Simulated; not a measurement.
# Rb4Te2Cl12, revPBE: a self-consistent calculation at fixed positions

Program: an electronic-structure code (development build), plane waves with its own PAW datasets. The cell is disordered. It was generated, and needn't be a real material.

## Input

Lengths are in Å, energies in eV and positions fractional. Keys for the starting density, mixing and convergence are left out.

```yaml
crystal:
  lattice:
    - [8.290981, 0.293132, 0.540753]
    - [-0.840162, 8.390303, 1.932381]
    - [-0.50319, 0.373634, 7.995213]
  atoms:
    - { symbol: Rb, position: [0.900992, 0.970504, 0.429048] }
    - { symbol: Rb, position: [0.323424, 0.863444, 0.218855] }
    - { symbol: Rb, position: [0.201224, 0.370502, 0.439714] }
    - { symbol: Rb, position: [0.606142, 0.601818, 0.750745] }
    - { symbol: Te, position: [0.624208, 0.292459, 0.413418] }
    - { symbol: Te, position: [0.353125, 0.23586, 0.877335] }
    - { symbol: Cl, position: [0.015859, 0.991306, 0.934307] }
    - { symbol: Cl, position: [0.849478, 0.54165, 0.449212] }
    - { symbol: Cl, position: [0.94692, 0.329302, 0.925584] }
    - { symbol: Cl, position: [0.85436, 0.226069, 0.673518] }
    - { symbol: Cl, position: [0.505788, 0.547159, 0.161815] }
    - { symbol: Cl, position: [0.017642, 0.654618, 0.911094] }
    - { symbol: Cl, position: [0.645542, 0.143502, 0.105693] }
    - { symbol: Cl, position: [0.854251, 0.747363, 0.143541] }
    - { symbol: Cl, position: [0.647292, 0.917858, 0.937049] }
    - { symbol: Cl, position: [0.507923, 0.976563, 0.54158] }
    - { symbol: Cl, position: [0.296812, 0.894066, 0.789419] }
    - { symbol: Cl, position: [0.873244, 0.442295, 0.174793] }
kpoints:
  mp_grid: { grid: [2, 2, 3], shift: [0.5, 0.5, 0.5] }
magnetization:
  spin_polarized: false
scf:
  occupations: { method: fermi_dirac }
  lower_state_search: "off"
hamiltonian:
  pseudopotentials: { kind: paw }
  xc: revpbe
basis:
  ecutwfc: 420
```

## Result

- Free energy: -40052.9551 eV per cell, -2225.1642 eV per atom (its zero depends on the PAW datasets)
- Energy extrapolated to zero smearing: -40052.7228 eV per cell
- Valence electrons: 152
- k-points at the start of the run: 6
- Spin: not polarised

Electrons near each atom are the smooth valence density's integral over a sphere (radii in Å: Rb 1.40, Te 1.40, Cl 1.28). The spheres may overlap, only waves up to 11 Å⁻¹ are summed, and the values aren't ionic charges.

| Atom | Electrons |
|---|---|
| Rb 1 | 7.45 |
| Rb 2 | 7.46 |
| Rb 3 | 7.45 |
| Rb 4 | 7.45 |
| Te 5 | 13.75 |
| Te 6 | 13.86 |
| Cl 7 | 6.06 |
| Cl 8 | 6.19 |
| Cl 9 | 6.05 |
| Cl 10 | 6.13 |
| Cl 11 | 6.17 |
| Cl 12 | 6.08 |
| Cl 13 | 6.09 |
| Cl 14 | 6.08 |
| Cl 15 | 6.10 |
| Cl 16 | 6.16 |
| Cl 17 | 6.08 |
| Cl 18 | 6.13 |

Long-wave Fourier components of the smooth valence density, as the integral over the cell of the density times exp(-iG·r), in electrons:

| h k l | d, Å | Re | Im |
|---|---|---|---|
| 0 1 0 | 8.309 | 1.89 | -18.0 |
| 1 0 0 | 8.303 | -7.89 | 18.9 |
| 0 0 1 | 7.712 | 10.3 | -0.41 |
| 0 1 1 | 6.633 | 10.2 | 19.3 |
| 1 -1 0 | 6.029 | -7.57 | -17.4 |
| 1 1 0 | 5.728 | -3.31 | -0.29 |
| 1 0 1 | 5.701 | 17.4 | -9.48 |
| 1 0 -1 | 5.601 | -7.37 | -9.52 |
| 1 -1 -1 | 5.248 | 12.0 | -10.3 |
| 1 1 1 | 5.119 | -2.77 | -9.87 |
| 0 1 -1 | 5.008 | 1.51 | 0.84 |
| 1 -1 1 | 4.371 | 2.51 | 6.29 |
| 1 1 -1 | 4.210 | -16.0 | 7.86 |
| 0 2 1 | 4.166 | 2.55 | -16.8 |

This state isn't known to be the ground state.
